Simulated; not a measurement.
# LiCrF6Cs2, PBE: a self-consistent calculation at fixed positions

Program: an electronic-structure code (development build), plane waves with its own PAW datasets. The cell is a known structure type with other elements put in, then strained and with its atoms displaced. It was generated, and needn't be a real material. It carries a charge of +2 e.

## Input

Lengths are in Å, energies in eV and positions fractional. Keys for the starting density, mixing and convergence are left out.

```yaml
crystal:
  lattice:
    - [0.045843, 4.342093, 4.3177]
    - [4.325618, 0.013427, 4.350116]
    - [4.34359, 4.392482, -0.004545]
  atoms:
    - { symbol: Li, position: [0.498611, 0.493795, 0.497791] }
    - { symbol: Cr, position: [0.00765, 0.024702, 0.001384] }
    - { symbol: F, position: [0.807981, 0.210246, 0.180949] }
    - { symbol: F, position: [0.207783, 0.788479, 0.197388] }
    - { symbol: F, position: [0.196026, 0.797318, 0.802592] }
    - { symbol: F, position: [0.803284, 0.208495, 0.759295] }
    - { symbol: F, position: [0.196818, 0.195074, 0.813781] }
    - { symbol: F, position: [0.829174, 0.774738, 0.206433] }
    - { symbol: Cs, position: [0.24948, 0.270308, 0.251077] }
    - { symbol: Cs, position: [0.727153, 0.785811, 0.751392] }
kpoints:
  mp_grid: { grid: [4, 4, 4], shift: [0.0, 0.0, 0.5] }
magnetization:
  spin_polarized: false
scf:
  occupations: { method: fermi_dirac, width: 0.1499 }
  lower_state_search: "off"
hamiltonian:
  pseudopotentials: { kind: paw }
  xc: pbe
total_charge: 2
basis:
  ecutwfc: 420
```

## Result

- Free energy: -19792.2508 eV per cell, -1979.2251 eV per atom (its zero depends on the PAW datasets)
- Energy extrapolated to zero smearing: -19792.0557 eV per cell
- Valence electrons: 75
- k-points at the start of the run: 32
- Spin: not polarised

Electrons near each atom are the smooth valence density's integral over a sphere (radii in Å: Li 1.40, Cr 1.40, F 0.96, Cs 1.40). The spheres may overlap, only waves up to 11 Å⁻¹ are summed, and the values aren't ionic charges.

| Atom | Electrons |
|---|---|
| Li 1 | 2.12 |
| Cr 2 | 17.16 |
| F 3 | 6.82 |
| F 4 | 6.70 |
| F 5 | 6.66 |
| F 6 | 6.63 |
| F 7 | 6.84 |
| F 8 | 6.66 |
| Cs 9 | 6.65 |
| Cs 10 | 6.65 |

Long-wave Fourier components of the smooth valence density, as the integral over the cell of the density times exp(-iG·r), in electrons:

| h k l | d, Å | Re | Im |
|---|---|---|---|
| 0 0 1 | 5.035 | 20.8 | 0.25 |
| 1 1 1 | 5.028 | 20.4 | -2.02 |
| 0 1 0 | 5.007 | 19.6 | -1.49 |
| 1 0 0 | 4.957 | 21.8 | -1.16 |
| 1 0 1 | 4.360 | 16.3 | -3.69 |
| 1 1 0 | 4.336 | 17.5 | -1.90 |
| 0 1 1 | 4.311 | 17.5 | 2.17 |
| 1 1 2 | 3.088 | 9.76 | -6.88 |
| 0 1 -1 | 3.088 | 9.08 | -3.33 |
| 1 2 1 | 3.067 | 8.90 | -3.86 |
| 2 1 1 | 3.061 | 10.4 | -2.07 |
| 1 0 -1 | 3.047 | 11.7 | -1.07 |
| 1 -1 0 | 3.043 | 9.18 | 0.80 |
| 1 0 2 | 2.640 | 7.20 | -2.31 |

This state isn't known to be the ground state. Spin polarisation was switched off, and a magnetic state may lie much lower.
